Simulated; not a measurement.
# O8P2Ag6, a composed functional: a self-consistent calculation at fixed positions

Program: an electronic-structure code (development build), plane waves with its own PAW datasets. The cell is a known structure type with other elements put in, at an estimated volume. It was generated, and needn't be a real material.

## Input

Lengths are in Å, energies in eV and positions fractional. Keys for the starting density, mixing and convergence are left out.

```yaml
crystal:
  lattice:
    - [6.542974, 0.0, 0.0]
    - [0.0, 5.667343, 0.0]
    - [0.0, 0.0, 5.428226]
  atoms:
    - { symbol: O, position: [0.5, 0.35974, 0.13075] }
    - { symbol: O, position: [0.0, 0.64026, 0.63075] }
    - { symbol: O, position: [0.2565, 0.13423, 0.63259] }
    - { symbol: O, position: [0.2435, 0.86577, 0.13259] }
    - { symbol: O, position: [0.7435, 0.13423, 0.63259] }
    - { symbol: O, position: [0.7565, 0.86577, 0.13259] }
    - { symbol: P, position: [0.5, 0.67035, 0.9906] }
    - { symbol: P, position: [0.0, 0.32965, 0.4906] }
    - { symbol: Ag, position: [0.5, 0.35189, 0.49937] }
    - { symbol: Ag, position: [0.0, 0.64811, 0.99937] }
    - { symbol: O, position: [0.5, 0.68123, 0.65521] }
    - { symbol: O, position: [0.0, 0.31877, 0.15521] }
    - { symbol: Ag, position: [0.2536, 0.17207, 0.9864] }
    - { symbol: Ag, position: [0.2464, 0.82793, 0.4864] }
    - { symbol: Ag, position: [0.7464, 0.17207, 0.9864] }
    - { symbol: Ag, position: [0.7536, 0.82793, 0.4864] }
kpoints:
  mp_grid: { grid: [3, 3, 4], shift: [0.0, 0.0, 0.0] }
magnetization:
  spin_polarized: false
scf:
  occupations: { method: fermi_dirac }
  lower_state_search: "off"
hamiltonian:
  pseudopotentials: { kind: paw }
  xc: { exchange: { rpw86: 0.6, b88: 0.4 }, correlation: lyp }
basis:
  ecutwfc: 420
```

## Result

- Free energy: -51818.1303 eV per cell, -3238.6331 eV per atom (its zero depends on the PAW datasets)
- Energy extrapolated to zero smearing: -51817.9221 eV per cell
- Valence electrons: 172
- k-points at the start of the run: 12
- Spin: not polarised

Electrons near each atom are the smooth valence density's integral over a sphere (radii in Å: O 0.95, P 1.39, Ag 1.40). The spheres may overlap, only waves up to 11 Å⁻¹ are summed, and the values aren't ionic charges.

| Atom | Electrons |
|---|---|
| O 1 | 5.72 |
| O 2 | 5.72 |
| O 3 | 5.73 |
| O 4 | 5.73 |
| O 5 | 5.73 |
| O 6 | 5.73 |
| P 7 | 4.70 |
| P 8 | 4.70 |
| Ag 9 | 18.43 |
| Ag 10 | 18.43 |
| O 11 | 5.76 |
| O 12 | 5.76 |
| Ag 13 | 18.71 |
| Ag 14 | 18.71 |
| Ag 15 | 18.71 |
| Ag 16 | 18.71 |

Long-wave Fourier components of the smooth valence density, as its integral over the cell times exp(-iG·r), in electrons:

| h k l | d, Å | Re | Im |
|---|---|---|---|
| 0 1 0 | 5.667 | 11.1 | 0.00 |
| 1 1 0 | 4.284 | 0.00 | 20.1 |
| 1 -1 0 | 4.284 | 0.00 | -20.1 |
| 1 0 1 | 4.178 | 22.8 | -1.88 |
| 1 0 -1 | 4.178 | 22.8 | 1.88 |
| 0 1 1 | 3.920 | 2.03 | -23.9 |
| 0 1 -1 | 3.920 | -2.03 | -23.9 |
| 1 1 1 | 3.363 | -12.7 | -1.53 |
| 1 1 -1 | 3.363 | -12.7 | 1.53 |
| 1 -1 1 | 3.363 | -12.7 | -1.53 |
| 1 -1 -1 | 3.363 | -12.7 | 1.53 |
| 2 0 0 | 3.272 | -22.7 | 0.00 |
| 0 2 0 | 2.834 | -44.6 | 0.00 |
| 2 1 0 | 2.833 | -58.8 | 0.00 |

This state isn't known to be the ground state.
